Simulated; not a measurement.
# PbTiO3, B3LYP: a self-consistent calculation at fixed positions

Program: an electronic-structure code (development build), plane waves with its own PAW datasets. The cell matches entry 1011028 of the Crystallography Open Database, at 1.006 times its volume per atom.

## Input

Lengths are in Å, energies in eV and positions fractional. Keys for the starting density, mixing and convergence are left out.

```yaml
crystal:
  lattice:
    - [4.0078929, 0.0, 0.0]
    - [0.0, 4.21930925, 0.0]
    - [0.0, 0.0, 3.88264625]
  atoms:
    - { symbol: Pb, position: [0.0, 0.0, 0.0], spin: 0.0 }
    - { symbol: Ti, position: [0.5, 0.5, 0.5], spin: 1.0 }
    - { symbol: O, position: [0.5, 0.5, 0.0], spin: 0.0 }
    - { symbol: O, position: [0.5, 0.0, 0.5], spin: 0.0 }
    - { symbol: O, position: [0.0, 0.5, 0.5], spin: 0.0 }
kpoints:
  mp_grid: { grid: [3, 3, 3], shift: [0, 0, 0] }
magnetization:
  spin_polarized: true
scf:
  occupations: { method: fermi_dirac }
hamiltonian:
  pseudopotentials: { kind: paw }
  xc: b3lyp
basis:
  ecutwfc: 420
```

## Result

The hybrid ran on the mesh above. Its free energy and density were then corrected to a 5×4×5 mesh, by adding the change that a BLYP run showed between the two meshes.

- Free energy: -16139.0003 eV per cell, -3227.8001 eV per atom (its zero depends on the PAW datasets)
- Valence electrons: 44
- k-points at the start of the run: 8
- Spin: collinear, with every site's spin moment under 0.01 μB

Electrons near each atom are the smooth valence density's integral over a sphere (radii in Å: Pb 1.40, Ti 1.40, O 0.95). The spheres may overlap, only waves up to 11 Å⁻¹ are summed, and the values aren't ionic charges.

| Atom | Electrons |
|---|---|
| Pb 1 | 11.72 |
| Ti 2 | 11.48 |
| O 3 | 5.75 |
| O 4 | 5.66 |
| O 5 | 5.71 |

Long-wave Fourier components of the smooth valence density, as the integral over the cell of the density times exp(-iG·r), in electrons:

| h k l | d, Å | Re | Im |
|---|---|---|---|
| 0 1 0 | 4.219 | -4.35 | 0.00 |
| 1 0 0 | 4.008 | -4.34 | 0.00 |
| 0 0 1 | 3.883 | -4.33 | 0.00 |
| 1 1 0 | 2.906 | 9.63 | 0.00 |
| 1 -1 0 | 2.906 | 9.63 | 0.00 |
| 0 1 1 | 2.857 | 9.46 | 0.00 |
| 0 1 -1 | 2.857 | 9.46 | 0.00 |
| 1 0 1 | 2.789 | 9.22 | 0.00 |
| 1 0 -1 | 2.789 | 9.22 | 0.00 |
| 1 1 1 | 2.326 | 10.9 | 0.00 |
| 1 1 -1 | 2.326 | 10.9 | 0.00 |
| 1 -1 1 | 2.326 | 10.9 | 0.00 |
| 1 -1 -1 | 2.326 | 10.9 | 0.00 |
| 0 2 0 | 2.110 | 19.7 | 0.00 |

This state isn't known to be the ground state. A hybrid can settle in a wrong state on a partly filled d or f shell, so these values are doubtful.
